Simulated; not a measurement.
# O6B2Tl6, a composed functional: a self-consistent calculation at fixed positions

Program: an electronic-structure code (development build), plane waves with its own PAW datasets. The cell is a slab in vacuum. It was generated, and needn't be a real material.

## Input

Lengths are in Å, energies in eV and positions fractional. Keys for the starting density, mixing and convergence are left out.

```yaml
crystal:
  lattice:
    - [3.874443, 0.0, 0.0]
    - [0.013706, -9.492788, 0.0]
    - [0.0, 0.0, 24.13229972]
  atoms:
    - { symbol: O, position: [0.246865, 0.127119, 0.35222503] }
    - { symbol: O, position: [0.749984, 0.112435, 0.6418288] }
    - { symbol: O, position: [0.251995, 0.236202, 0.44543294] }
    - { symbol: O, position: [0.749941, 0.378583, 0.64777497] }
    - { symbol: O, position: [0.26073, 0.384155, 0.35986674] }
    - { symbol: O, position: [0.7593, 0.262498, 0.55555232] }
    - { symbol: B, position: [0.251287, 0.249586, 0.38687295] }
    - { symbol: B, position: [0.744452, 0.244369, 0.61593691] }
    - { symbol: Tl, position: [0.25042, 0.960467, 0.59921609] }
    - { symbol: Tl, position: [0.766134, 0.070789, 0.47956799] }
    - { symbol: Tl, position: [0.257385, 0.863581, 0.37833792] }
    - { symbol: Tl, position: [0.744302, 0.544647, 0.39981214] }
    - { symbol: Tl, position: [0.252324, 0.425166, 0.51996553] }
    - { symbol: Tl, position: [0.756699, 0.6362, 0.62261107] }
kpoints:
  mp_grid: { grid: [5, 2, 1], shift: [0.5, 0.5, 0.0] }
magnetization:
  spin_polarized: false
scf:
  occupations: { method: fermi_dirac }
  lower_state_search: "off"
hamiltonian:
  pseudopotentials: { kind: paw }
  xc:
    exchange: { pbe: { weight: 1.0, kappa: 0.762, mu: 0.1348 } }
    correlation: pbesol
efield:
  axis: 3
  dipole_correction: true
basis:
  ecutwfc: 420
```

## Result

- Free energy: -71564.9111 eV per cell, -5111.7794 eV per atom (its zero depends on the PAW datasets)
- Energy extrapolated to zero smearing: -71564.8749 eV per cell
- Valence electrons: 120
- k-points at the start of the run: 5
- Spin: not polarised

Electrons near each atom are the smooth valence density's integral over a sphere (radii in Å: O 0.95, B 1.15, Tl 1.40). The spheres may overlap, only waves up to 11 Å⁻¹ are summed, and the values aren't ionic charges.

| Atom | Electrons |
|---|---|
| O 1 | 5.63 |
| O 2 | 5.69 |
| O 3 | 5.71 |
| O 4 | 5.59 |
| O 5 | 5.65 |
| O 6 | 5.66 |
| B 7 | 4.69 |
| B 8 | 4.45 |
| Tl 9 | 11.12 |
| Tl 10 | 11.13 |
| Tl 11 | 11.12 |
| Tl 12 | 11.12 |
| Tl 13 | 11.13 |
| Tl 14 | 11.12 |

Long-wave Fourier components of the smooth valence density, as its integral over the cell times exp(-iG·r), in electrons:

| h k l | d, Å | Re | Im |
|---|---|---|---|
| 0 0 1 | 24.132 | -95.1 | 0.07 |
| 0 0 2 | 12.066 | 36.5 | 0.08 |
| 0 1 0 | 9.493 | 0.29 | -19.9 |
| 0 1 1 | 8.834 | -0.20 | 17.3 |
| 0 1 -1 | 8.834 | -0.42 | 17.6 |
| 0 0 3 | 8.044 | 19.3 | -0.36 |
| 0 1 2 | 7.461 | 0.14 | -13.6 |
| 0 1 -2 | 7.461 | 0.54 | -11.7 |
| 0 1 3 | 6.137 | -0.07 | 12.8 |
| 0 1 -3 | 6.137 | -0.59 | 7.68 |
| 0 0 4 | 6.033 | -42.2 | 0.50 |
| 0 1 4 | 5.092 | -0.05 | -14.2 |
| 0 1 -4 | 5.092 | 0.47 | -10.2 |
| 0 0 5 | 4.827 | 28.0 | -0.28 |

This state isn't known to be the ground state.
